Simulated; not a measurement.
# Sm4Tl4, r2SCAN: a self-consistent calculation at fixed positions

Program: an electronic-structure code (development build), plane waves with its own PAW datasets. The cell matches entry 1539749 of the Crystallography Open Database, at 1.049 times its volume per atom.

## Input

Lengths are in Å, energies in eV and positions fractional. Keys for the starting density, mixing and convergence are left out.

```yaml
crystal:
  lattice:
    - [10.27549603, 0.0, 0.0]
    - [0.0, 5.13774801, 0.0]
    - [0.0, 0.0, 4.39101185]
  atoms:
    - { symbol: Sm, position: [0.25, 0.5, 0.0], spin: 5.0 }
    - { symbol: Sm, position: [0.75, 0.5, 0.0], spin: -5.0 }
    - { symbol: Tl, position: [0.0, 0.5, 0.5] }
    - { symbol: Tl, position: [0.5, 0.5, 0.5] }
    - { symbol: Tl, position: [0.25, 0.0, 0.5] }
    - { symbol: Tl, position: [0.75, 0.0, 0.5] }
    - { symbol: Sm, position: [0.0, 0.0, 0.0], spin: 5.0 }
    - { symbol: Sm, position: [0.5, 0.0, 0.0], spin: -5.0 }
kpoints:
  mp_grid: { grid: [2, 4, 4], shift: [0.5, 0.5, 0.0] }
magnetization:
  spin_polarized: true
scf:
  occupations: { method: methfessel_paxton, width: 0.0151 }
hamiltonian:
  pseudopotentials: { kind: paw }
  xc: r2scan
basis:
  ecutwfc: 500
```

## Result

- Free energy: -78871.2938 eV per cell, -9858.9117 eV per atom (its zero depends on the PAW datasets)
- Energy extrapolated to zero smearing: -78871.2938 eV per cell
- Valence electrons: 116
- k-points at the start of the run: 16 (the crystal's symmetry wasn't imposed)
- Spin: collinear
- Total spin moment of the cell: about 0.0 μB

Electrons near each atom are the smooth valence density's integral over a sphere (radii in Å: Sm 1.40, Tl 1.40). The spheres may overlap, only waves up to 11 Å⁻¹ are summed, and the values aren't ionic charges. The spin moments are the program's own, from other spheres that don't overlap.

| Atom | Electrons | Spin moment, μB |
|---|---|---|
| Sm 1 | 13.74 | 5.77 |
| Sm 2 | 13.74 | -5.77 |
| Tl 3 | 11.41 | 0.01 |
| Tl 4 | 11.41 | -0.01 |
| Tl 5 | 11.41 | 0.01 |
| Tl 6 | 11.41 | -0.01 |
| Sm 7 | 13.74 | 5.77 |
| Sm 8 | 13.74 | -5.77 |

Long-wave Fourier components of the smooth valence density, as its integral over the cell times exp(-iG·r), in electrons:

| h k l | d, Å | Re | Im |
|---|---|---|---|
| 0 0 1 | 4.391 | 8.26 | 0.00 |
| 2 1 0 | 3.633 | 7.41 | 0.00 |
| 2 -1 0 | 3.633 | 7.41 | 0.00 |
| 2 1 1 | 2.799 | 58.0 | 0.00 |
| 2 1 -1 | 2.799 | 58.0 | 0.00 |
| 2 -1 1 | 2.799 | 58.0 | 0.00 |
| 2 -1 -1 | 2.799 | 58.0 | 0.00 |
| 4 0 0 | 2.569 | 52.7 | 0.00 |
| 0 2 0 | 2.569 | 52.7 | 0.00 |
| 4 0 1 | 2.217 | 6.95 | 0.00 |
| 4 0 -1 | 2.217 | 6.95 | 0.00 |
| 0 2 1 | 2.217 | 6.95 | 0.00 |
| 0 2 -1 | 2.217 | 6.95 | 0.00 |
| 0 0 2 | 2.196 | 41.8 | 0.00 |

This state isn't known to be the ground state. An open f shell has many self-consistent states, and a run often ends in a higher one.
